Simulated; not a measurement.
# Ge2Lu2Au2, a composed functional: a self-consistent calculation at fixed positions

Program: an electronic-structure code (development build), plane waves with its own PAW datasets. The cell is strained, with displaced atoms. It was generated, and needn't be a real material.

## Input

Lengths are in Å, energies in eV and positions fractional. Keys for the starting density, mixing and convergence are left out.

```yaml
crystal:
  lattice:
    - [4.417549, -0.070091, -0.007503]
    - [-2.269475, 4.027161, -0.015093]
    - [-0.012193, -0.035361, 7.177392]
  atoms:
    - { symbol: Ge, position: [0.361924, 0.66029, 0.27968] }
    - { symbol: Ge, position: [0.713845, 0.347437, 0.808103] }
    - { symbol: Lu, position: [0.951933, 0.951185, 0.97757] }
    - { symbol: Lu, position: [0.961396, 0.003966, 0.498792] }
    - { symbol: Au, position: [0.313128, 0.713584, 0.67461] }
    - { symbol: Au, position: [0.663547, 0.323051, 0.138991] }
kpoints:
  mp_grid: { grid: [5, 5, 3], shift: [0.0, 0.5, 0.0] }
magnetization:
  spin_polarized: false
scf:
  occupations: { method: fermi_dirac }
  lower_state_search: "off"
hamiltonian:
  pseudopotentials: { kind: paw }
  xc:
    exchange: { pbe: { weight: 1.0, kappa: 0.563, mu: 0.1716 } }
    correlation: pbesol
basis:
  ecutwfc: 420
```

## Result

- Free energy: -64061.5708 eV per cell, -10676.9285 eV per atom (its zero depends on the PAW datasets)
- Energy extrapolated to zero smearing: -64061.5558 eV per cell
- Valence electrons: 116
- k-points at the start of the run: 38
- Spin: not polarised

Electrons near each atom are the smooth valence density's integral over a sphere (radii in Å: Ge 1.40, Lu 1.40, Au 1.40). The spheres may overlap, only waves up to 11 Å⁻¹ are summed, and the values aren't ionic charges.

| Atom | Electrons |
|---|---|
| Ge 1 | 12.94 |
| Ge 2 | 13.26 |
| Lu 3 | 22.98 |
| Lu 4 | 22.86 |
| Au 5 | 18.03 |
| Au 6 | 18.05 |

Long-wave Fourier components of the smooth valence density, as the integral over the cell of the density times exp(-iG·r), in electrons:

| h k l | d, Å | Re | Im |
|---|---|---|---|
| 0 0 1 | 7.177 | 5.23 | 4.57 |
| 0 1 0 | 3.990 | 16.6 | 6.92 |
| 1 -1 0 | 3.916 | 8.66 | 3.79 |
| 1 0 0 | 3.814 | 15.1 | 11.8 |
| 0 0 2 | 3.589 | 8.92 | -7.64 |
| 0 1 -1 | 3.502 | 0.00 | -16.2 |
| 0 1 1 | 3.473 | -9.01 | -8.09 |
| 1 -1 1 | 3.440 | 0.78 | -25.1 |
| 1 -1 -1 | 3.435 | -2.98 | -15.2 |
| 1 0 -1 | 3.379 | -3.13 | 11.2 |
| 1 0 1 | 3.357 | -0.87 | 25.9 |
| 0 1 -2 | 2.681 | 41.3 | -7.38 |
| 0 1 2 | 2.655 | 40.7 | 3.96 |
| 1 -1 2 | 2.648 | 40.8 | 11.0 |

This state isn't known to be the ground state.
